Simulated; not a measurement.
# BaAs, a composed functional: a self-consistent calculation at fixed positions

Program: an electronic-structure code (development build), plane waves with its own PAW datasets. The cell is a known structure type with other elements put in, at an estimated volume. It was generated, and needn't be a real material.

## Input

Lengths are in Å, energies in eV and positions fractional. Keys for the starting density, mixing and convergence are left out.

```yaml
crystal:
  lattice:
    - [0.0, 3.444727, 3.444727]
    - [3.444727, 0.0, 3.444727]
    - [3.444727, 3.444727, 0.0]
  atoms:
    - { symbol: Ba, position: [0.0, 0.0, 0.0] }
    - { symbol: As, position: [0.25, 0.25, 0.25] }
kpoints:
  mp_grid: { grid: [3, 3, 3], shift: [0, 0, 0] }
magnetization:
  spin_polarized: false
scf:
  occupations: { method: methfessel_paxton, width: 0.0317 }
hamiltonian:
  pseudopotentials: { kind: paw }
  xc:
    exchange: pbe
    correlation: pbe
    exx: { coeff: 0.189, omega: 0.261 }
basis:
  ecutwfc: 420
```

## Result

The hybrid ran on the mesh above. Its free energy and density were then corrected to a 5×5×5 mesh, by adding the change that a PBE run showed between the two meshes.

- Free energy: -10810.6280 eV per cell, -5405.3140 eV per atom (its zero depends on the PAW datasets)
- Valence electrons: 25
- k-points at the start of the run: 4
- Spin: not polarised

Electrons near each atom are the smooth valence density's integral over a sphere (radii in Å: Ba 1.40, As 1.40). The spheres may overlap, only waves up to 11 Å⁻¹ are summed, and the values aren't ionic charges.

| Atom | Electrons |
|---|---|
| Ba 1 | 7.44 |
| As 2 | 14.05 |

Long-wave Fourier components of the smooth valence density, as its integral over the cell times exp(-iG·r), in electrons:

| h k l | d, Å | Re | Im |
|---|---|---|---|
| 0 1 0 | 3.978 | 5.14 | -11.9 |
| 1 0 0 | 3.978 | 5.14 | -11.9 |
| 0 0 1 | 3.978 | 5.14 | -11.9 |
| 1 1 1 | 3.978 | 5.14 | 11.9 |
| 1 1 0 | 3.445 | -6.64 | 0.00 |
| 0 1 1 | 3.445 | -6.64 | 0.00 |
| 1 0 1 | 3.445 | -6.64 | 0.00 |
| 1 -1 0 | 2.436 | 10.7 | 0.00 |
| 0 1 -1 | 2.436 | 10.7 | 0.00 |
| 1 0 -1 | 2.436 | 10.7 | 0.00 |
| 1 2 1 | 2.436 | 10.7 | 0.00 |
| 2 1 1 | 2.436 | 10.7 | 0.00 |
| 1 1 2 | 2.436 | 10.7 | 0.00 |
| 0 2 1 | 2.077 | 1.16 | 7.36 |

This state isn't known to be the ground state.
